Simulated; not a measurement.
# TiTe, a composed functional: a self-consistent calculation at fixed positions

Program: an electronic-structure code (development build), plane waves with its own PAW datasets. The cell is a known structure type with other elements put in, then strained and with its atoms displaced. It was generated, and needn't be a real material.

## Input

Lengths are in Å, energies in eV and positions fractional. Keys for the starting density, mixing and convergence are left out.

```yaml
crystal:
  lattice:
    - [-0.053806, 3.018698, 2.99572]
    - [2.836064, 0.065407, 2.876507]
    - [2.898849, 2.96227, 0.002622]
  atoms:
    - { symbol: Ti, position: [0.968729, 0.032769, 0.995398] }
    - { symbol: Te, position: [0.490394, 0.457805, 0.550264] }
kpoints:
  mp_grid: { grid: [5, 6, 5], shift: [0.5, 0.0, 0.5] }
magnetization:
  spin_polarized: false
scf:
  occupations: { method: fermi_dirac, width: 0.0282 }
  lower_state_search: "off"
hamiltonian:
  pseudopotentials: { kind: paw }
  xc: { exchange: b88, correlation: vwn5 }
basis:
  ecutwfc: 420
```

## Result

- Free energy: -9590.1726 eV per cell, -4795.0863 eV per atom (its zero depends on the PAW datasets)
- Energy extrapolated to zero smearing: -9590.1682 eV per cell
- Valence electrons: 28
- k-points at the start of the run: 76
- Spin: not polarised

Electrons near each atom are the smooth valence density's integral over a sphere (radii in Å: Ti 1.40, Te 1.40). The spheres may overlap, only waves up to 11 Å⁻¹ are summed, and the values aren't ionic charges.

| Atom | Electrons |
|---|---|
| Ti 1 | 10.71 |
| Te 2 | 14.32 |

Long-wave Fourier components of the smooth valence density, as its integral over the cell times exp(-iG·r), in electrons:

| h k l | d, Å | Re | Im |
|---|---|---|---|
| 1 0 0 | 3.469 | -2.66 | 0.96 |
| 1 1 1 | 3.384 | -2.46 | 0.06 |
| 0 0 1 | 3.383 | -1.93 | 3.52 |
| 0 1 0 | 3.286 | -2.17 | -4.34 |
| 1 0 1 | 2.956 | 16.0 | -0.70 |
| 1 1 0 | 2.931 | 15.9 | 2.86 |
| 0 1 1 | 2.893 | 16.1 | -1.72 |
| 2 1 1 | 2.126 | 11.6 | 1.58 |
| 1 0 -1 | 2.101 | 11.1 | 3.21 |
| 1 1 2 | 2.072 | 11.1 | -1.63 |
| 1 -1 0 | 2.063 | 10.8 | 0.74 |
| 0 1 -1 | 2.039 | 10.0 | 2.18 |
| 1 2 1 | 2.019 | 10.7 | 0.71 |
| 2 1 0 | 1.807 | -0.58 | -1.06 |

This state isn't known to be the ground state.
